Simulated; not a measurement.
# Na2Cl2Pt, r2SCAN: a self-consistent calculation at fixed positions

Program: an electronic-structure code (development build), plane waves with its own PAW datasets. The cell is a known structure type with other elements put in, at an estimated volume. It was generated, and needn't be a real material.

## Input

Lengths are in Å, energies in eV and positions fractional. Keys for the starting density, mixing and convergence are left out.

```yaml
crystal:
  lattice:
    - [0.0, 3.63968, 0.0]
    - [5.350411, 0.0, 0.0]
    - [2.675206, 1.81984, -5.594301]
  atoms:
    - { symbol: Na, position: [0.32, 0.32, 0.36] }
    - { symbol: Na, position: [0.68, 0.68, 0.64] }
    - { symbol: Cl, position: [0.36, 0.86, 0.28] }
    - { symbol: Cl, position: [0.64, 0.14, 0.72] }
    - { symbol: Pt, position: [0.0, 0.0, 0.0] }
kpoints:
  mp_grid: { grid: [5, 4, 3], shift: [0.5, 0.0, 0.5] }
magnetization:
  spin_polarized: false
scf:
  occupations: { method: fermi_dirac }
  lower_state_search: "off"
hamiltonian:
  pseudopotentials: { kind: paw }
  xc: r2scan
basis:
  ecutwfc: 500
```

## Result

- Free energy: -17684.2444 eV per cell, -3536.8489 eV per atom (its zero depends on the PAW datasets)
- Energy extrapolated to zero smearing: -17684.2183 eV per cell
- Valence electrons: 50
- k-points at the start of the run: 31
- Spin: not polarised

Electrons near each atom are the smooth valence density's integral over a sphere (radii in Å: Na 1.40, Cl 1.28, Pt 1.40). The spheres may overlap, only waves up to 11 Å⁻¹ are summed, and the values aren't ionic charges.

| Atom | Electrons |
|---|---|
| Na 1 | 8.28 |
| Na 2 | 8.28 |
| Cl 3 | 6.42 |
| Cl 4 | 6.42 |
| Pt 5 | 17.13 |

Long-wave Fourier components of the smooth valence density, as its integral over the cell times exp(-iG·r), in electrons:

| h k l | d, Å | Re | Im |
|---|---|---|---|
| 0 0 1 | 5.594 | 3.15 | 0.00 |
| 0 1 0 | 4.827 | 15.1 | 0.00 |
| 0 1 1 | 4.827 | 15.1 | 0.00 |
| 1 0 0 | 3.461 | 1.15 | 0.00 |
| 1 0 1 | 3.461 | 1.15 | 0.00 |
| 0 1 2 | 3.060 | 17.7 | 0.00 |
| 0 1 -1 | 3.060 | 17.7 | 0.00 |
| 1 1 1 | 3.009 | 17.3 | 0.00 |
| 1 -1 0 | 3.009 | 17.3 | 0.00 |
| 0 0 2 | 2.797 | 2.09 | 0.00 |
| 0 2 1 | 2.675 | 28.0 | 0.00 |
| 1 1 0 | 2.650 | 2.76 | 0.00 |
| 1 1 2 | 2.650 | 2.76 | 0.00 |
| 1 -1 1 | 2.650 | 2.76 | 0.00 |

This state isn't known to be the ground state.
